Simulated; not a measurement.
# Am2Br2O2, PBE0: a self-consistent calculation at fixed positions

Program: an electronic-structure code (development build), plane waves with its own PAW datasets. The cell matches entry 1530991 of the Crystallography Open Database, at 1.000 times its volume per atom.

## Input

Lengths are in Å, energies in eV and positions fractional. Keys for the starting density, mixing and convergence are left out.

```yaml
crystal:
  lattice:
    - [3.98136, 0.0, 0.0]
    - [0.0, 3.98136, 0.0]
    - [0.0, 0.0, 7.642772]
  atoms:
    - { symbol: Am, position: [0.0, 0.5, 0.1789], spin: 6.0 }
    - { symbol: Am, position: [0.5, 0.0, 0.8211], spin: -6.0 }
    - { symbol: Br, position: [0.0, 0.5, 0.6183], spin: 0.0 }
    - { symbol: Br, position: [0.5, 0.0, 0.3817], spin: 0.0 }
    - { symbol: O, position: [0.0, 0.0, 0.0], spin: 0.0 }
    - { symbol: O, position: [0.5, 0.5, 0.0], spin: 0.0 }
kpoints:
  mp_grid: { grid: [5, 5, 3], shift: [0, 0, 0] }
magnetization:
  spin_polarized: true
scf:
  occupations: { method: fermi_dirac }
hamiltonian:
  pseudopotentials: { kind: paw }
  xc: pbe0
basis:
  ecutwfc: 420
```

## Result

- Free energy: -37933.4333 eV per cell, -6322.2389 eV per atom (its zero depends on the PAW datasets)
- Energy extrapolated to zero smearing: -37933.4333 eV per cell
- Valence electrons: 60
- k-points at the start of the run: 12
- Spin: collinear
- Total spin moment of the cell: about 0.0 μB

Electrons near each atom are the smooth valence density's integral over a sphere (radii in Å: Am 1.40, Br 1.40, O 0.95). The spheres may overlap, only waves up to 11 Å⁻¹ are summed, and the values aren't ionic charges. The spin moments are the program's own, from other spheres that don't overlap.

| Atom | Electrons | Spin moment, μB |
|---|---|---|
| Am 1 | 14.19 | 5.52 |
| Am 2 | 14.19 | -5.52 |
| Br 3 | 6.17 | 0.00 |
| Br 4 | 6.17 | 0.00 |
| O 5 | 5.71 | 0.00 |
| O 6 | 5.71 | 0.00 |

Long-wave Fourier components of the smooth valence density, as the integral over the cell of the density times exp(-iG·r), in electrons:

| h k l | d, Å | Re | Im |
|---|---|---|---|
| 0 0 1 | 7.643 | 15.5 | 0.00 |
| 0 0 2 | 3.821 | -2.36 | 0.00 |
| 0 1 1 | 3.531 | 0.00 | 13.1 |
| 0 1 -1 | 3.531 | 0.00 | -13.1 |
| 1 0 1 | 3.531 | 0.00 | -13.1 |
| 1 0 -1 | 3.531 | 0.00 | 13.1 |
| 1 1 0 | 2.815 | -12.4 | 0.00 |
| 1 -1 0 | 2.815 | -12.4 | 0.00 |
| 0 1 2 | 2.757 | 0.00 | 17.0 |
| 0 1 -2 | 2.757 | 0.00 | -17.0 |
| 1 0 2 | 2.757 | 0.00 | -17.0 |
| 1 0 -2 | 2.757 | 0.00 | 17.0 |
| 1 1 1 | 2.642 | 5.19 | 0.00 |
| 1 1 -1 | 2.642 | 5.19 | 0.00 |

This state isn't known to be the ground state. An open f shell has many self-consistent states, and a run often ends in a higher one.
